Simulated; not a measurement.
# Au, PBE: a self-consistent calculation at fixed positions

Program: an electronic-structure code (development build), plane waves with its own PAW datasets. The system is an isolated atom, molecule or cluster in a periodic box.

## Input

Lengths are in Å, energies in eV and positions fractional. Keys for the starting density, mixing and convergence are left out.

```yaml
crystal:
  lattice:
    - [8.858114, 0.0, 0.0]
    - [0.0, 8.662643, 0.0]
    - [0.0, 0.0, 8.982689]
  atoms:
    - { symbol: Au, position: [0.5, 0.5, 0.5], spin: 1.0 }
kpoints:
  mp_grid: { grid: [1, 1, 1], shift: [0.0, 0.0, 0.0] }
magnetization:
  spin_polarized: true
scf:
  occupations: { method: gaussian, width: 0.0428 }
hamiltonian:
  pseudopotentials: { kind: paw }
  xc: pbe
basis:
  ecutwfc: 420
```

## Result

- Free energy: -13146.2871 eV per cell, -13146.2871 eV per atom (its zero depends on the PAW datasets)
- Energy extrapolated to zero smearing: -13146.2871 eV per cell
- Valence electrons: 19
- k-points at the start of the run: 1
- Spin: collinear
- Total spin moment of the cell: about 1.0 μB

Electrons near each atom are the smooth valence density's integral over a sphere (radii in Å: Au 1.40). The spheres may overlap, only waves up to 11 Å⁻¹ are summed, and the values aren't ionic charges. The spin moments are the program's own, from other spheres that don't overlap.

| Atom | Electrons | Spin moment, μB |
|---|---|---|
| Au 1 | 17.55 | 1.00 |

Long-wave Fourier components of the smooth valence density, as its integral over the cell times exp(-iG·r), in electrons:

| h k l | d, Å | Re | Im |
|---|---|---|---|
| 0 0 1 | 8.983 | -17.9 | 0.00 |
| 1 0 0 | 8.858 | -17.9 | 0.00 |
| 0 1 0 | 8.663 | -17.8 | 0.00 |
| 1 0 1 | 6.307 | 16.9 | 0.00 |
| 1 0 -1 | 6.307 | 16.9 | 0.00 |
| 0 1 1 | 6.236 | 16.8 | 0.00 |
| 0 1 -1 | 6.236 | 16.8 | 0.00 |
| 1 1 0 | 6.193 | 16.8 | 0.00 |
| 1 -1 0 | 6.193 | 16.8 | 0.00 |
| 1 1 1 | 5.099 | -15.9 | 0.00 |
| 1 1 -1 | 5.099 | -15.9 | 0.00 |
| 1 -1 1 | 5.099 | -15.9 | 0.00 |
| 1 -1 -1 | 5.099 | -15.9 | 0.00 |
| 0 0 2 | 4.491 | 15.1 | 0.00 |

This state isn't known to be the ground state.
